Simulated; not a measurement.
# Te3Be9Sb2, a composed functional: a self-consistent calculation at fixed positions

Program: an electronic-structure code (development build), plane waves with its own PAW datasets. The cell is a known structure type with other elements put in, at an estimated volume, with no exact symmetry. It was generated, and needn't be a real material.

## Input

Lengths are in Å, energies in eV and positions fractional. Keys for the starting density, mixing and convergence are left out.

```yaml
crystal:
  lattice:
    - [2.92372743, 5.33063168, -0.10507882]
    - [-3.04713359, 5.40188042, 0.04435649]
    - [-0.18295299, -0.04292166, 7.58284993]
  atoms:
    - { symbol: Te, position: [0.327105, 0.342912, 0.318305] }
    - { symbol: Te, position: [0.684653, 0.664668, 0.678859] }
    - { symbol: Be, position: [0.369378, 0.844116, 0.321537] }
    - { symbol: Be, position: [0.809332, 0.347518, 0.331262] }
    - { symbol: Be, position: [0.849238, 0.785164, 0.336398] }
    - { symbol: Be, position: [0.201146, 0.135527, 0.670332] }
    - { symbol: Be, position: [0.149789, 0.645432, 0.66929] }
    - { symbol: Be, position: [0.64169, 0.193708, 0.683915] }
    - { symbol: Be, position: [0.479173, 0.530017, 0.991147] }
    - { symbol: Be, position: [0.003942, 0.467514, 0.014628] }
    - { symbol: Be, position: [0.516556, 0.997643, 0.006017] }
    - { symbol: Te, position: [0.011724, 0.986824, 0.011356] }
    - { symbol: Sb, position: [0.339354, 0.327808, 0.815205] }
    - { symbol: Sb, position: [0.657344, 0.655748, 0.176899] }
kpoints:
  mp_grid: { grid: [4, 4, 3], shift: [0.5, 0.0, 0.0] }
magnetization:
  spin_polarized: false
scf:
  occupations: { method: fermi_dirac }
  lower_state_search: "off"
hamiltonian:
  pseudopotentials: { kind: paw }
  xc: { exchange: { b88: 0.85, pbe: 0.15 }, correlation: pbe }
basis:
  ecutwfc: 420
```

## Result

- Free energy: -34815.1124 eV per cell, -2486.7937 eV per atom (its zero depends on the PAW datasets)
- Energy extrapolated to zero smearing: -34814.9853 eV per cell
- Valence electrons: 96
- k-points at the start of the run: 24
- Spin: not polarised

Electrons near each atom are the smooth valence density's integral over a sphere (radii in Å: Te 1.40, Be 1.31, Sb 1.40). The spheres may overlap, only waves up to 11 Å⁻¹ are summed, and the values aren't ionic charges.

| Atom | Electrons |
|---|---|
| Te 1 | 14.05 |
| Te 2 | 14.05 |
| Be 3 | 2.05 |
| Be 4 | 1.88 |
| Be 5 | 1.73 |
| Be 6 | 1.68 |
| Be 7 | 1.91 |
| Be 8 | 2.05 |
| Be 9 | 1.99 |
| Be 10 | 1.83 |
| Be 11 | 1.93 |
| Te 12 | 14.05 |
| Sb 13 | 14.14 |
| Sb 14 | 14.24 |

Long-wave Fourier components of the smooth valence density, as its integral over the cell times exp(-iG·r), in electrons:

| h k l | d, Å | Re | Im |
|---|---|---|---|
| 0 0 1 | 7.575 | 13.9 | -0.92 |
| 1 1 0 | 5.365 | -12.5 | -0.02 |
| 0 1 0 | 5.267 | -14.0 | 0.90 |
| 1 0 0 | 5.161 | -12.1 | -0.72 |
| 1 1 -1 | 4.404 | 14.2 | 1.95 |
| 0 1 1 | 4.402 | 12.3 | 1.39 |
| 1 0 -1 | 4.365 | 10.5 | -0.78 |
| 1 1 1 | 4.353 | 10.2 | -3.75 |
| 0 1 -1 | 4.250 | 10.2 | 0.17 |
| 1 0 1 | 4.172 | 8.91 | -1.04 |
| 0 0 2 | 3.788 | -17.2 | -2.58 |
| 0 1 2 | 3.131 | 45.7 | 1.15 |
| 1 0 -2 | 3.127 | -3.23 | 1.43 |
| 1 1 -2 | 3.112 | 45.1 | -0.01 |

This state isn't known to be the ground state.
